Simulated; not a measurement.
# Li2B2O4, a composed functional: a self-consistent calculation at fixed positions

Program: an electronic-structure code (development build), plane waves with its own PAW datasets. The cell is strained, with displaced atoms. It was generated, and needn't be a real material.

## Input

Lengths are in Å, energies in eV and positions fractional. Keys for the starting density, mixing and convergence are left out.

```yaml
crystal:
  lattice:
    - [-0.053937, 4.13174, 0.03503]
    - [4.229676, -0.053937, 0.053479]
    - [2.046377, 2.011723, -3.199802]
  atoms:
    - { symbol: Li, position: [0.48905, 0.494761, 0.016481] }
    - { symbol: Li, position: [0.244517, 0.756462, 0.500373] }
    - { symbol: B, position: [0.992764, 0.997036, 0.001883] }
    - { symbol: B, position: [0.765488, 0.249716, 0.477538] }
    - { symbol: O, position: [0.382742, 0.28321, 0.740812] }
    - { symbol: O, position: [0.730764, 0.131838, 0.24461] }
    - { symbol: O, position: [0.881788, 0.965714, 0.74321] }
    - { symbol: O, position: [0.038302, 0.628867, 0.262443] }
kpoints:
  mp_grid: { grid: [3, 3, 4], shift: [0, 0, 0] }
magnetization:
  spin_polarized: false
scf:
  occupations: { method: fermi_dirac, width: 0.0543 }
hamiltonian:
  pseudopotentials: { kind: paw }
  xc:
    exchange: hjs_pbesol
    correlation: pbesol
    exx: { coeff: 0.159, omega: 0.284 }
basis:
  ecutwfc: 420
```

## Result

The hybrid ran on the mesh above. Its free energy and density were then corrected to a 5×5×6 mesh, by adding the change that a PBEsol run showed between the two meshes.

- Free energy: -2970.7602 eV per cell, -371.3450 eV per atom (its zero depends on the PAW datasets)
- Valence electrons: 36
- k-points at the start of the run: 19
- Spin: not polarised

Electrons near each atom are the smooth valence density's integral over a sphere (radii in Å: Li 1.40, B 1.15, O 0.95). The spheres may overlap, only waves up to 11 Å⁻¹ are summed, and the values aren't ionic charges.

| Atom | Electrons |
|---|---|
| Li 1 | 3.79 |
| Li 2 | 4.01 |
| B 3 | 4.92 |
| B 4 | 5.12 |
| O 5 | 5.94 |
| O 6 | 6.09 |
| O 7 | 6.02 |
| O 8 | 5.96 |

Long-wave Fourier components of the smooth valence density, as the integral over the cell of the density times exp(-iG·r), in electrons:

| h k l | d, Å | Re | Im |
|---|---|---|---|
| 0 1 0 | 3.584 | 3.22 | -3.30 |
| 1 0 0 | 3.511 | 3.75 | 3.01 |
| 0 1 1 | 3.501 | 3.03 | 3.19 |
| 1 0 1 | 3.457 | 2.67 | -3.11 |
| 0 0 1 | 3.243 | -0.69 | -0.36 |
| 1 -1 0 | 2.994 | 0.09 | -0.12 |
| 1 1 1 | 2.917 | 0.04 | -0.94 |
| 1 -1 1 | 2.206 | 4.69 | 12.0 |
| 1 1 0 | 2.202 | 5.19 | 11.7 |
| 1 -1 -1 | 2.193 | 3.71 | -11.1 |
| 1 1 2 | 2.137 | 3.69 | -11.5 |
| 0 2 1 | 2.114 | -5.14 | 0.39 |
| 2 0 1 | 2.065 | -4.92 | 0.85 |
| 0 1 -1 | 1.945 | -3.13 | -3.72 |

This state isn't known to be the ground state.
